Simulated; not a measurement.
# GdMn12, PBE: a self-consistent calculation at fixed positions

Program: an electronic-structure code (development build), plane waves with its own PAW datasets. The cell is strained, with displaced atoms. It was generated, and needn't be a real material.

## Input

Lengths are in Å, energies in eV and positions fractional. Keys for the starting density, mixing and convergence are left out.

```yaml
crystal:
  lattice:
    - [0.027021, 0.232235, 4.890009]
    - [4.225173, -4.188583, 2.259961]
    - [4.447925, 4.438357, -2.211229]
  atoms:
    - { symbol: Gd, position: [0.020474, 0.995604, 0.009502] }
    - { symbol: Mn, position: [0.022613, 0.350616, 0.346748] }
    - { symbol: Mn, position: [0.361507, 0.640517, 0.340111] }
    - { symbol: Mn, position: [0.003893, 0.638871, 0.636978] }
    - { symbol: Mn, position: [0.617126, 0.37083, 0.613712] }
    - { symbol: Mn, position: [0.502522, 0.778056, 0.783757] }
    - { symbol: Mn, position: [0.305428, 0.225714, 0.784896] }
    - { symbol: Mn, position: [0.510971, 0.216338, 0.214462] }
    - { symbol: Mn, position: [0.72754, 0.7919, 0.218549] }
    - { symbol: Mn, position: [0.490771, 0.012126, 0.504729] }
    - { symbol: Mn, position: [0.477687, 0.506845, 0.007414] }
    - { symbol: Mn, position: [0.004296, 0.987087, 0.514274] }
    - { symbol: Mn, position: [0.988515, 0.512318, 0.994069] }
kpoints:
  mp_grid: { grid: [4, 3, 3], shift: [0.0, 0.0, 0.0] }
magnetization:
  spin_polarized: false
scf:
  occupations: { method: gaussian, width: 0.0108 }
  lower_state_search: "off"
hamiltonian:
  pseudopotentials: { kind: paw }
  xc: pbe
basis:
  ecutwfc: 420
```

## Result

- Free energy: -56106.2103 eV per cell, -4315.8623 eV per atom (its zero depends on the PAW datasets)
- Energy extrapolated to zero smearing: -56106.2091 eV per cell
- Valence electrons: 198
- k-points at the start of the run: 19
- Spin: not polarised

Electrons near each atom are the smooth valence density's integral over a sphere (radii in Å: Gd 1.40, Mn 1.40). The spheres may overlap, only waves up to 11 Å⁻¹ are summed, and the values aren't ionic charges.

| Atom | Electrons |
|---|---|
| Gd 1 | 15.88 |
| Mn 2 | 14.44 |
| Mn 3 | 14.56 |
| Mn 4 | 14.47 |
| Mn 5 | 14.47 |
| Mn 6 | 14.60 |
| Mn 7 | 14.64 |
| Mn 8 | 14.67 |
| Mn 9 | 14.65 |
| Mn 10 | 14.85 |
| Mn 11 | 14.90 |
| Mn 12 | 14.73 |
| Mn 13 | 14.76 |

Long-wave Fourier components of the smooth valence density, as its integral over the cell times exp(-iG·r), in electrons:

| h k l | d, Å | Re | Im |
|---|---|---|---|
| 0 0 1 | 6.361 | -7.20 | -2.90 |
| 0 1 0 | 6.013 | -8.47 | 2.00 |
| 1 0 0 | 4.446 | -9.83 | -5.24 |
| 0 1 -1 | 4.409 | -12.3 | 2.51 |
| 0 1 1 | 4.331 | -15.4 | 2.64 |
| 1 1 0 | 4.260 | -6.91 | 6.44 |
| 1 0 -1 | 4.235 | -6.23 | 0.04 |
| 1 1 -1 | 4.105 | -6.11 | 0.71 |
| 1 0 1 | 3.248 | 10.1 | -2.40 |
| 0 0 2 | 3.181 | 6.15 | -5.35 |
| 1 1 1 | 3.158 | 7.06 | -3.78 |
| 1 -1 0 | 3.141 | 11.5 | -3.35 |
| 1 -1 -1 | 3.050 | 3.14 | 2.75 |
| 1 0 -2 | 3.010 | 7.21 | 1.10 |

This state isn't known to be the ground state.
